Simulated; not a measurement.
# LiCl, a composed functional: a self-consistent calculation at fixed positions

Program: an electronic-structure code (development build), plane waves with its own PAW datasets. The cell is a known structure type with other elements put in, at an estimated volume, with no exact symmetry. It was generated, and needn't be a real material.

## Input

Lengths are in Å, energies in eV and positions fractional. Keys for the starting density, mixing and convergence are left out.

```yaml
crystal:
  lattice:
    - [0.00464, 2.42733398, 2.38758614]
    - [2.42753019, 0.0126206, 2.37960454]
    - [2.44171348, 2.43353666, -0.00156369]
  atoms:
    - { symbol: Li, position: [0.995762, 0.988107, 0.020472] }
    - { symbol: Cl, position: [0.472891, 0.512728, 0.475275] }
kpoints:
  mp_grid: { grid: [6, 6, 6], shift: [0.0, 0.0, 0.0] }
magnetization:
  spin_polarized: false
scf:
  occupations: { method: fermi_dirac, width: 0.0544 }
  lower_state_search: "off"
hamiltonian:
  pseudopotentials: { kind: paw }
  xc: { exchange: pbe, correlation: none }
basis:
  ecutwfc: 420
```

## Result

- Free energy: -1267.0985 eV per cell, -633.5493 eV per atom (its zero depends on the PAW datasets)
- Energy extrapolated to zero smearing: -1267.0985 eV per cell
- Valence electrons: 10
- k-points at the start of the run: 112
- Spin: not polarised

Electrons near each atom are the smooth valence density's integral over a sphere (radii in Å: Li 1.40, Cl 1.28). The spheres may overlap, only waves up to 11 Å⁻¹ are summed, and the values aren't ionic charges.

| Atom | Electrons |
|---|---|
| Li 1 | 3.09 |
| Cl 2 | 6.36 |

Long-wave Fourier components of the smooth valence density, as its integral over the cell times exp(-iG·r), in electrons:

| h k l | d, Å | Re | Im |
|---|---|---|---|
| 0 0 1 | 2.795 | -1.40 | -0.75 |
| 1 1 1 | 2.793 | -1.32 | -0.85 |
| 1 0 0 | 2.786 | -1.36 | -0.50 |
| 0 1 0 | 2.773 | -1.38 | 0.40 |
| 0 1 1 | 2.432 | 4.10 | 0.09 |
| 1 0 1 | 2.424 | 3.95 | 0.60 |
| 1 1 0 | 2.384 | 3.96 | 0.38 |
| 1 1 2 | 1.724 | 2.00 | 0.07 |
| 1 -1 0 | 1.710 | 2.01 | 0.10 |
| 1 0 -1 | 1.706 | 2.00 | 0.22 |
| 2 1 1 | 1.702 | 1.95 | 0.26 |
| 1 2 1 | 1.699 | 1.99 | 0.17 |
| 0 1 -1 | 1.698 | 1.95 | 0.12 |
| 0 1 2 | 1.468 | 1.03 | -0.27 |

This state isn't known to be the ground state.
